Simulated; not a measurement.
# GeTiPt, a composed functional: a self-consistent calculation at fixed positions

Program: an electronic-structure code (development build), plane waves with its own PAW datasets. The cell is a known structure type with other elements put in, at an estimated volume. It was generated, and needn't be a real material.

## Input

Lengths are in Å, energies in eV and positions fractional. Keys for the starting density, mixing and convergence are left out.

```yaml
crystal:
  lattice:
    - [0.0, 2.943092, 2.943092]
    - [2.943092, 0.0, 2.943092]
    - [2.943092, 2.943092, 0.0]
  atoms:
    - { symbol: Ge, position: [0.5, 0.5, 0.5] }
    - { symbol: Ti, position: [0.0, 0.0, 0.0] }
    - { symbol: Pt, position: [0.25, 0.25, 0.25] }
kpoints:
  mp_grid: { grid: [5, 5, 5], shift: [0.0, 0.0, 0.0] }
magnetization:
  spin_polarized: false
scf:
  occupations: { method: fermi_dirac }
  lower_state_search: "off"
hamiltonian:
  pseudopotentials: { kind: paw }
  xc: { exchange: r2scan, correlation: pbe }
basis:
  ecutwfc: 500
```

## Result

- Free energy: -19344.1535 eV per cell, -6448.0512 eV per atom (its zero depends on the PAW datasets)
- Energy extrapolated to zero smearing: -19344.1533 eV per cell
- Valence electrons: 44
- k-points at the start of the run: 10
- Spin: not polarised

Electrons near each atom are the smooth valence density's integral over a sphere (radii in Å: Ge 1.40, Ti 1.40, Pt 1.40). The spheres may overlap, only waves up to 11 Å⁻¹ are summed, and the values aren't ionic charges.

| Atom | Electrons |
|---|---|
| Ge 1 | 13.26 |
| Ti 2 | 11.08 |
| Pt 3 | 17.56 |

Long-wave Fourier components of the smooth valence density, as the integral over the cell of the density times exp(-iG·r), in electrons:

| h k l | d, Å | Re | Im |
|---|---|---|---|
| 0 0 1 | 3.398 | -2.40 | -12.1 |
| 0 1 0 | 3.398 | -2.40 | -12.1 |
| 1 0 0 | 3.398 | -2.40 | -12.1 |
| 1 1 1 | 3.398 | -2.40 | 12.1 |
| 0 1 1 | 2.943 | 6.02 | 0.00 |
| 1 0 1 | 2.943 | 6.02 | 0.00 |
| 1 1 0 | 2.943 | 6.02 | 0.00 |
| 0 1 -1 | 2.081 | 19.3 | 0.00 |
| 1 0 -1 | 2.081 | 19.3 | 0.00 |
| 1 1 2 | 2.081 | 19.3 | 0.00 |
| 1 2 1 | 2.081 | 19.3 | 0.00 |
| 1 -1 0 | 2.081 | 19.3 | 0.00 |
| 2 1 1 | 2.081 | 19.3 | 0.00 |
| 0 1 2 | 1.775 | -2.52 | 4.90 |

This state isn't known to be the ground state.
